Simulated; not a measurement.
# Bi2Ca6H4, a composed functional: a self-consistent calculation at fixed positions

Program: an electronic-structure code (development build), plane waves with its own PAW datasets. The cell is a slab in vacuum. It was generated, and needn't be a real material.

## Input

Lengths are in Å, energies in eV and positions fractional. Keys for the starting density, mixing and convergence are left out.

```yaml
crystal:
  lattice:
    - [5.220282, 0.0, 0.0]
    - [-0.111348, -7.117413, 0.0]
    - [0.0, 0.0, 18.558321]
  atoms:
    - { symbol: Bi, position: [0.758659, 0.332273, 0.017343] }
    - { symbol: Bi, position: [0.247571, 0.531345, 0.254401] }
    - { symbol: Ca, position: [0.726388, 0.750627, 0.186637] }
    - { symbol: Ca, position: [0.267708, 0.035259, 0.105841] }
    - { symbol: Ca, position: [0.791649, 0.542466, 0.36176] }
    - { symbol: Ca, position: [0.264056, 0.017548, 0.287704] }
    - { symbol: Ca, position: [0.243672, 0.536914, 0.060692] }
    - { symbol: Ca, position: [0.745869, 0.289864, 0.212515] }
    - { symbol: H, position: [0.02391, 0.021386, 0.198257] }
    - { symbol: H, position: [0.510666, 0.803356, 0.078111] }
    - { symbol: H, position: [0.00917, 0.796206, 0.072867] }
    - { symbol: H, position: [0.518769, 0.027456, 0.193588] }
kpoints:
  mp_grid: { grid: [4, 3, 1], shift: [0.5, 0.5, 0.0] }
magnetization:
  spin_polarized: false
scf:
  occupations: { method: fermi_dirac }
  lower_state_search: "off"
hamiltonian:
  pseudopotentials: { kind: paw }
  xc:
    exchange: { pbe: { weight: 1.0, kappa: 1.215, mu: 0.246 } }
    correlation: pbe
basis:
  ecutwfc: 420
```

## Result

- Free energy: -35940.8319 eV per cell, -2995.0693 eV per atom (its zero depends on the PAW datasets)
- Energy extrapolated to zero smearing: -35940.7315 eV per cell
- Valence electrons: 94
- k-points at the start of the run: 6
- Spin: not polarised

Electrons near each atom are the smooth valence density's integral over a sphere (radii in Å: Bi 1.40, Ca 1.40, H 0.66). The spheres may overlap, only waves up to 11 Å⁻¹ are summed, and the values aren't ionic charges.

| Atom | Electrons |
|---|---|
| Bi 1 | 12.87 |
| Bi 2 | 13.01 |
| Ca 3 | 8.44 |
| Ca 4 | 8.48 |
| Ca 5 | 8.36 |
| Ca 6 | 8.40 |
| Ca 7 | 8.43 |
| Ca 8 | 8.47 |
| H 9 | 0.70 |
| H 10 | 0.66 |
| H 11 | 0.65 |
| H 12 | 0.71 |

Long-wave Fourier components of the smooth valence density, as its integral over the cell times exp(-iG·r), in electrons:

| h k l | d, Å | Re | Im |
|---|---|---|---|
| 0 0 1 | 18.558 | 31.1 | -64.2 |
| 0 0 2 | 9.279 | -16.2 | -17.9 |
| 0 1 0 | 7.117 | -18.6 | -5.74 |
| 0 1 1 | 6.646 | -1.23 | 0.12 |
| 0 1 -1 | 6.646 | -5.45 | -18.5 |
| 0 0 3 | 6.186 | 11.3 | 3.90 |
| 0 1 2 | 5.647 | -3.62 | -15.2 |
| 0 1 -2 | 5.647 | -1.79 | -2.71 |
| 1 0 0 | 5.220 | 0.26 | 0.03 |
| 1 0 1 | 5.025 | -6.56 | 1.28 |
| 1 0 -1 | 5.025 | 3.84 | 0.17 |
| 0 1 3 | 4.669 | -12.9 | -9.49 |
| 0 1 -3 | 4.669 | -15.0 | -7.16 |
| 0 0 4 | 4.640 | 16.3 | -12.3 |

This state isn't known to be the ground state.
